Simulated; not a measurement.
# La4Ni2O8, r2SCAN: a self-consistent calculation at fixed positions

Program: an electronic-structure code (development build), plane waves with its own PAW datasets. The cell matches entry 1006045 of the Crystallography Open Database, at 0.984 times its volume per atom.

## Input

Lengths are in Å, energies in eV and positions fractional. Keys for the starting density, mixing and convergence are left out.

```yaml
crystal:
  lattice:
    - [-2.71001105, 0.0, 6.22160337]
    - [0.0, -5.49719667, 0.0]
    - [2.71001105, 0.0, 6.22160337]
  atoms:
    - { symbol: La, position: [0.3634, 0.0099, 0.3634] }
    - { symbol: La, position: [0.8634, 0.4901, 0.8634] }
    - { symbol: La, position: [0.6366, 0.9901, 0.6366] }
    - { symbol: La, position: [0.1366, 0.5099, 0.1366] }
    - { symbol: Ni, position: [0.0, 0.0, 0.0] }
    - { symbol: Ni, position: [0.5, 0.5, 0.5] }
    - { symbol: O, position: [0.7405, 0.75, 0.2405] }
    - { symbol: O, position: [0.7595, 0.25, 0.2595] }
    - { symbol: O, position: [0.2595, 0.25, 0.7595] }
    - { symbol: O, position: [0.2405, 0.75, 0.7405] }
    - { symbol: O, position: [0.1778, 0.9603, 0.1778] }
    - { symbol: O, position: [0.6778, 0.5397, 0.6778] }
    - { symbol: O, position: [0.8222, 0.0397, 0.8222] }
    - { symbol: O, position: [0.3222, 0.4603, 0.3222] }
  symmetry: { detect: false, time_reversal: true }
kpoints:
  mp_grid: { grid: [4, 4, 4], shift: [0.5, 0.0, 0.5] }
magnetization:
  spin_polarized: true
scf:
  occupations: { method: cold, width: 0.0432 }
  lower_state_search: "off"
hamiltonian:
  pseudopotentials: { kind: paw }
  xc: r2scan
basis:
  ecutwfc: 500
```

## Result

- Free energy: -41318.6724 eV per cell, -2951.3337 eV per atom (its zero depends on the PAW datasets)
- Energy extrapolated to zero smearing: -41318.6724 eV per cell
- Valence electrons: 128
- k-points at the start of the run: 32
- Spin: collinear
- Total spin moment of the cell: about 0.0 μB

Electrons near each atom are the smooth valence density's integral over a sphere (radii in Å: La 1.40, Ni 1.38, O 0.95). The spheres may overlap, only waves up to 11 Å⁻¹ are summed, and the values aren't ionic charges. The spin moments are the program's own, from other spheres that don't overlap.

| Atom | Electrons | Spin moment, μB |
|---|---|---|
| La 1 | 8.24 | 0.00 |
| La 2 | 8.24 | 0.00 |
| La 3 | 8.24 | 0.00 |
| La 4 | 8.24 | 0.00 |
| Ni 5 | 18.26 | -1.50 |
| Ni 6 | 18.26 | 1.50 |
| O 7 | 5.80 | 0.00 |
| O 8 | 5.80 | 0.00 |
| O 9 | 5.80 | 0.00 |
| O 10 | 5.80 | 0.00 |
| O 11 | 5.68 | -0.06 |
| O 12 | 5.68 | 0.06 |
| O 13 | 5.68 | -0.06 |
| O 14 | 5.68 | 0.06 |

Long-wave Fourier components of the smooth valence density, as its integral over the cell times exp(-iG·r), in electrons:

| h k l | d, Å | Re | Im |
|---|---|---|---|
| 1 0 1 | 6.222 | 37.0 | 0.00 |
| 1 1 1 | 4.120 | 3.14 | 0.00 |
| 1 -1 1 | 4.120 | -3.14 | 0.00 |
| 0 1 1 | 3.686 | 23.8 | 0.00 |
| 0 1 -1 | 3.686 | 23.8 | 0.00 |
| 1 1 0 | 3.686 | 23.8 | 0.00 |
| 1 -1 0 | 3.686 | 23.8 | 0.00 |
| 2 0 2 | 3.111 | 24.8 | 0.00 |
| 1 1 2 | 2.825 | 21.8 | 0.00 |
| 1 -1 2 | 2.825 | 21.8 | 0.00 |
| 2 1 1 | 2.825 | 21.8 | 0.00 |
| 2 -1 1 | 2.825 | 21.8 | 0.00 |
| 0 2 0 | 2.749 | 37.5 | 0.00 |
| 1 0 -1 | 2.710 | 39.2 | 0.00 |

This state isn't known to be the ground state.
